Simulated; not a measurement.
# SmN, a composed functional: a self-consistent calculation at fixed positions

Program: an electronic-structure code (development build), plane waves with its own PAW datasets. The cell matches entry 1537955 of the Crystallography Open Database, at 0.991 times its volume per atom.

## Input

Lengths are in Å, energies in eV and positions fractional. Keys for the starting density, mixing and convergence are left out.

```yaml
crystal:
  lattice:
    - [0.0, 2.506765, 2.506765]
    - [2.506765, 0.0, 2.506765]
    - [2.506765, 2.506765, 0.0]
  atoms:
    - { symbol: Sm, position: [0.0, 0.0, 0.0], spin: 5.0 }
    - { symbol: "N", position: [0.5, 0.5, 0.5] }
kpoints:
  mp_grid: { grid: [4, 4, 4], shift: [0, 0, 0] }
magnetization:
  spin_polarized: true
scf:
  occupations: { method: fermi_dirac }
hamiltonian:
  pseudopotentials: { kind: paw }
  xc:
    exchange: pbe
    correlation: pbe
    exx: { coeff: 0.239, omega: 0.235 }
basis:
  ecutwfc: 420
```

## Result

The hybrid ran on the mesh above. Its free energy and density were then corrected to a 6×6×6 mesh, by adding the change that a PBE run showed between the two meshes.

- Free energy: -8632.8726 eV per cell, -4316.4363 eV per atom (its zero depends on the PAW datasets)
- Valence electrons: 21
- Spin: collinear
- Total spin moment of the cell: about 5.0 μB

Electrons near each atom are the smooth valence density's integral over a sphere (radii in Å: Sm 1.40, N 1.02). The spheres may overlap, only waves up to 11 Å⁻¹ are summed, and the values aren't ionic charges. The spin moments are the program's own, from other spheres that don't overlap.

| Atom | Electrons | Spin moment, μB |
|---|---|---|
| Sm 1 | 13.70 | 4.96 |
| N 2 | 4.84 | -0.16 |

Long-wave Fourier components of the smooth valence density, as its integral over the cell times exp(-iG·r), in electrons:

| h k l | d, Å | Re | Im |
|---|---|---|---|
| 0 0 1 | 2.895 | 4.88 | 0.00 |
| 0 1 0 | 2.895 | 4.88 | 0.00 |
| 1 0 0 | 2.895 | 4.88 | 0.00 |
| 1 1 1 | 2.895 | 4.88 | 0.00 |
| 0 1 1 | 2.507 | 10.1 | 0.00 |
| 1 0 1 | 2.507 | 10.0 | 0.00 |
| 1 1 0 | 2.507 | 10.0 | 0.00 |
| 0 1 -1 | 1.773 | 5.49 | 0.00 |
| 1 0 -1 | 1.773 | 5.47 | 0.00 |
| 1 1 2 | 1.773 | 5.47 | 0.00 |
| 1 2 1 | 1.773 | 5.47 | 0.00 |
| 1 -1 0 | 1.773 | 5.47 | 0.00 |
| 2 1 1 | 1.773 | 5.49 | 0.00 |
| 0 1 2 | 1.512 | 1.66 | 0.00 |

This state isn't known to be the ground state. An open f shell has many self-consistent states, and a run often ends in a higher one.
